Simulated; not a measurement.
# Ge4La2, r2SCAN: a self-consistent calculation at fixed positions

Program: an electronic-structure code (development build), plane waves with its own PAW datasets. The cell is a known structure type with other elements put in, at an estimated volume. It was generated, and needn't be a real material.

## Input

Lengths are in Å, energies in eV and positions fractional. Keys for the starting density, mixing and convergence are left out.

```yaml
crystal:
  lattice:
    - [0.0, 4.211316, 0.0]
    - [4.211316, 0.0, 0.0]
    - [2.105658, 2.105658, -7.093217]
  atoms:
    - { symbol: Ge, position: [0.415, 0.415, 0.17] }
    - { symbol: Ge, position: [0.165, 0.665, 0.67] }
    - { symbol: Ge, position: [0.335, 0.835, 0.33] }
    - { symbol: Ge, position: [0.585, 0.585, 0.83] }
    - { symbol: La, position: [0.0, 0.0, 0.0] }
    - { symbol: La, position: [0.75, 0.25, 0.5] }
kpoints:
  mp_grid: { grid: [5, 5, 3], shift: [0.0, 0.0, 0.0] }
magnetization:
  spin_polarized: false
scf:
  occupations: { method: tetrahedron }
  lower_state_search: "off"
hamiltonian:
  pseudopotentials: { kind: paw }
  xc: r2scan
basis:
  ecutwfc: 500
```

## Result

- Free energy: -29744.7521 eV per cell, -4957.4587 eV per atom (its zero depends on the PAW datasets)
- Valence electrons: 78
- k-points at the start of the run: 24
- Spin: not polarised

Electrons near each atom are the smooth valence density's integral over a sphere (radii in Å: Ge 1.40, La 1.40). The spheres may overlap, only waves up to 11 Å⁻¹ are summed, and the values aren't ionic charges.

| Atom | Electrons |
|---|---|
| Ge 1 | 13.34 |
| Ge 2 | 13.34 |
| Ge 3 | 13.34 |
| Ge 4 | 13.34 |
| La 5 | 8.33 |
| La 6 | 8.33 |

Long-wave Fourier components of the smooth valence density, as its integral over the cell times exp(-iG·r), in electrons:

| h k l | d, Å | Re | Im |
|---|---|---|---|
| 0 1 0 | 4.037 | -13.2 | 13.2 |
| 0 1 1 | 4.037 | -13.2 | -13.2 |
| 1 0 0 | 4.037 | -13.2 | -13.2 |
| 1 0 1 | 4.037 | -13.2 | 13.2 |
| 0 0 2 | 3.547 | -12.5 | 0.00 |
| 0 1 2 | 3.145 | 4.86 | -4.86 |
| 0 1 -1 | 3.145 | 4.86 | 4.86 |
| 1 0 2 | 3.145 | 4.86 | 4.86 |
| 1 0 -1 | 3.145 | 4.86 | -4.86 |
| 1 1 0 | 2.746 | 24.4 | 0.00 |
| 1 1 2 | 2.746 | 24.4 | 0.00 |
| 1 -1 1 | 2.746 | 24.4 | 0.00 |
| 1 -1 -1 | 2.746 | 24.4 | 0.00 |
| 0 1 3 | 2.353 | 17.2 | 17.2 |

This state isn't known to be the ground state.
